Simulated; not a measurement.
# Os2Sb4, a composed functional: a self-consistent calculation at fixed positions

Program: an electronic-structure code (development build), plane waves with its own PAW datasets. The cell matches entry 4340967 of the Crystallography Open Database, at 0.999 times its volume per atom.

## Input

Lengths are in Å, energies in eV and positions fractional. Keys for the starting density, mixing and convergence are left out.

```yaml
crystal:
  lattice:
    - [5.93661378, 0.0, 0.0]
    - [0.0, 6.69442406, 0.0]
    - [0.0, 0.0, 3.20359798]
  atoms:
    - { symbol: Os, position: [0.0, 0.0, 0.0], spin: 2.0 }
    - { symbol: Os, position: [0.5, 0.5, 0.5], spin: 2.0 }
    - { symbol: Sb, position: [0.18045, 0.35889, 0.0] }
    - { symbol: Sb, position: [0.81955, 0.64111, 0.0] }
    - { symbol: Sb, position: [0.68045, 0.14111, 0.5] }
    - { symbol: Sb, position: [0.31955, 0.85889, 0.5] }
kpoints:
  mp_grid: { grid: [2, 2, 3], shift: [0, 0, 0] }
magnetization:
  spin_polarized: true
scf:
  occupations: { method: fermi_dirac }
hamiltonian:
  pseudopotentials: { kind: paw }
  xc:
    exchange: pbe
    correlation: pbe
    exx: { coeff: 0.21, omega: 0.191 }
basis:
  ecutwfc: 420
```

## Result

The hybrid ran on the mesh above. Its free energy and density were then corrected to a 3×3×6 mesh, by adding the change that a PBE run showed between the two meshes.

- Free energy: -48724.3663 eV per cell, -8120.7277 eV per atom (its zero depends on the PAW datasets)
- Valence electrons: 92
- k-points at the start of the run: 8
- Spin: collinear, with every site's spin moment under 0.01 μB

Electrons near each atom are the smooth valence density's integral over a sphere (radii in Å: Os 1.40, Sb 1.40). The spheres may overlap, only waves up to 11 Å⁻¹ are summed, and the values aren't ionic charges.

| Atom | Electrons |
|---|---|
| Os 1 | 15.02 |
| Os 2 | 15.02 |
| Sb 3 | 13.28 |
| Sb 4 | 13.28 |
| Sb 5 | 13.28 |
| Sb 6 | 13.28 |

Long-wave Fourier components of the smooth valence density, as its integral over the cell times exp(-iG·r), in electrons:

| h k l | d, Å | Re | Im |
|---|---|---|---|
| 1 1 0 | 4.442 | 12.3 | 0.00 |
| 1 -1 0 | 4.442 | 12.3 | 0.00 |
| 0 2 0 | 3.347 | 12.4 | 0.00 |
| 2 0 0 | 2.968 | -4.57 | 0.00 |
| 1 2 0 | 2.916 | 30.5 | 0.00 |
| 1 -2 0 | 2.916 | -30.5 | 0.00 |
| 0 1 1 | 2.890 | -4.18 | 0.00 |
| 0 1 -1 | 2.890 | -4.18 | 0.00 |
| 1 0 1 | 2.819 | 31.5 | 0.00 |
| 1 0 -1 | 2.819 | 31.5 | 0.00 |
| 2 1 0 | 2.713 | -19.3 | 0.00 |
| 2 -1 0 | 2.713 | 19.3 | 0.00 |
| 1 1 1 | 2.598 | -21.9 | 0.00 |
| 1 1 -1 | 2.598 | -21.9 | 0.00 |

This state isn't known to be the ground state.
